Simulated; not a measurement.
# Ge3Sm, r2SCAN: a self-consistent calculation at fixed positions

Program: an electronic-structure code (development build), plane waves with its own PAW datasets. The cell is disordered. It was generated, and needn't be a real material.

## Input

Lengths are in Å, energies in eV and positions fractional. Keys for the starting density, mixing and convergence are left out.

```yaml
crystal:
  lattice:
    - [3.787654, -0.8253, 0.30386]
    - [0.194338, 4.710315, 0.321135]
    - [0.655444, 0.025533, 5.033693]
  atoms:
    - { symbol: Ge, position: [0.943731, 0.09904, 0.900086] }
    - { symbol: Ge, position: [0.522832, 0.654235, 0.109571] }
    - { symbol: Ge, position: [0.356694, 0.128639, 0.215931] }
    - { symbol: Sm, position: [0.898449, 0.60962, 0.55745] }
kpoints:
  mp_grid: { grid: [5, 4, 4], shift: [0.0, 0.5, 0.0] }
magnetization:
  spin_polarized: false
scf:
  occupations: { method: fermi_dirac, width: 0.0306 }
  lower_state_search: standard
hamiltonian:
  pseudopotentials: { kind: paw }
  xc: r2scan
basis:
  ecutwfc: 500
```

## Result

- Free energy: -21161.9267 eV per cell, -5290.4817 eV per atom (its zero depends on the PAW datasets)
- Energy extrapolated to zero smearing: -21161.9215 eV per cell
- Valence electrons: 58
- k-points at the start of the run: 40
- Spin: not polarised

Electrons near each atom are the smooth valence density's integral over a sphere (radii in Å: Ge 1.40, Sm 1.40). The spheres may overlap, only waves up to 11 Å⁻¹ are summed, and the values aren't ionic charges.

| Atom | Electrons |
|---|---|
| Ge 1 | 13.06 |
| Ge 2 | 13.21 |
| Ge 3 | 13.13 |
| Sm 4 | 13.74 |

Long-wave Fourier components of the smooth valence density, as its integral over the cell times exp(-iG·r), in electrons:

| h k l | d, Å | Re | Im |
|---|---|---|---|
| 0 0 1 | 4.938 | 10.0 | -7.93 |
| 0 1 0 | 4.628 | 1.82 | 1.97 |
| 1 0 0 | 3.741 | 1.13 | 3.00 |
| 0 1 1 | 3.590 | 10.6 | -6.86 |
| 1 0 1 | 3.357 | -19.8 | 18.1 |
| 1 -1 0 | 3.217 | 11.7 | -3.20 |
| 0 1 -1 | 3.198 | 10.6 | -4.47 |
| 1 -1 1 | 2.840 | 4.82 | 14.2 |
| 1 0 -1 | 2.710 | 2.59 | -20.8 |
| 1 1 0 | 2.676 | -3.99 | -11.0 |
| 1 1 1 | 2.609 | 10.5 | -0.10 |
| 1 -1 -1 | 2.572 | 16.7 | 18.5 |
| 0 0 2 | 2.469 | 1.73 | -8.28 |
| 0 2 0 | 2.314 | 0.49 | -29.9 |

This state isn't known to be the ground state.
